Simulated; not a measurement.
# Th, PBE: a self-consistent calculation at fixed positions

Program: an electronic-structure code (development build), plane waves with its own PAW datasets. The cell matches entry 9008553 of the Crystallography Open Database, at 1.039 times its volume per atom.

## Input

Lengths are in Å, energies in eV and positions fractional. Keys for the starting density, mixing and convergence are left out.

```yaml
crystal:
  lattice:
    - [-2.081189, 2.081189, 2.081189]
    - [2.081189, -2.081189, 2.081189]
    - [2.081189, 2.081189, -2.081189]
  atoms:
    - { symbol: Th, position: [0.0, 0.0, 0.0] }
kpoints:
  mp_grid: { grid: [6, 6, 6], shift: [0.0, 0.0, 0.0] }
magnetization:
  spin_polarized: false
scf:
  occupations: { method: fermi_dirac, width: 0.0282 }
  lower_state_search: "off"
hamiltonian:
  pseudopotentials: { kind: paw }
  xc: pbe
basis:
  ecutwfc: 420
```

## Result

- Free energy: -13233.4584 eV per cell, -13233.4584 eV per atom (its zero depends on the PAW datasets)
- Energy extrapolated to zero smearing: -13233.4530 eV per cell
- Valence electrons: 12
- k-points at the start of the run: 16
- Spin: not polarised

Electrons near each atom are the smooth valence density's integral over a sphere (radii in Å: Th 1.40). The spheres may overlap, only waves up to 11 Å⁻¹ are summed, and the values aren't ionic charges.

| Atom | Electrons |
|---|---|
| Th 1 | 8.54 |

Long-wave Fourier components of the smooth valence density, as its integral over the cell times exp(-iG·r), in electrons:

| h k l | d, Å | Re | Im |
|---|---|---|---|
| 0 0 1 | 2.943 | 3.57 | 0.00 |
| 0 1 0 | 2.943 | 3.57 | 0.00 |
| 0 1 -1 | 2.943 | 3.57 | 0.00 |
| 1 0 0 | 2.943 | 3.57 | 0.00 |
| 1 0 -1 | 2.943 | 3.57 | 0.00 |
| 1 -1 0 | 2.943 | 3.57 | 0.00 |
| 1 1 -1 | 2.081 | 1.27 | 0.00 |
| 1 -1 1 | 2.081 | 1.27 | 0.00 |
| 1 -1 -1 | 2.081 | 1.27 | 0.00 |
| 0 1 1 | 1.699 | 0.25 | 0.00 |
| 0 1 -2 | 1.699 | 0.25 | 0.00 |
| 0 2 -1 | 1.699 | 0.25 | 0.00 |
| 1 0 1 | 1.699 | 0.25 | 0.00 |
| 1 0 -2 | 1.699 | 0.25 | 0.00 |

This state isn't known to be the ground state.
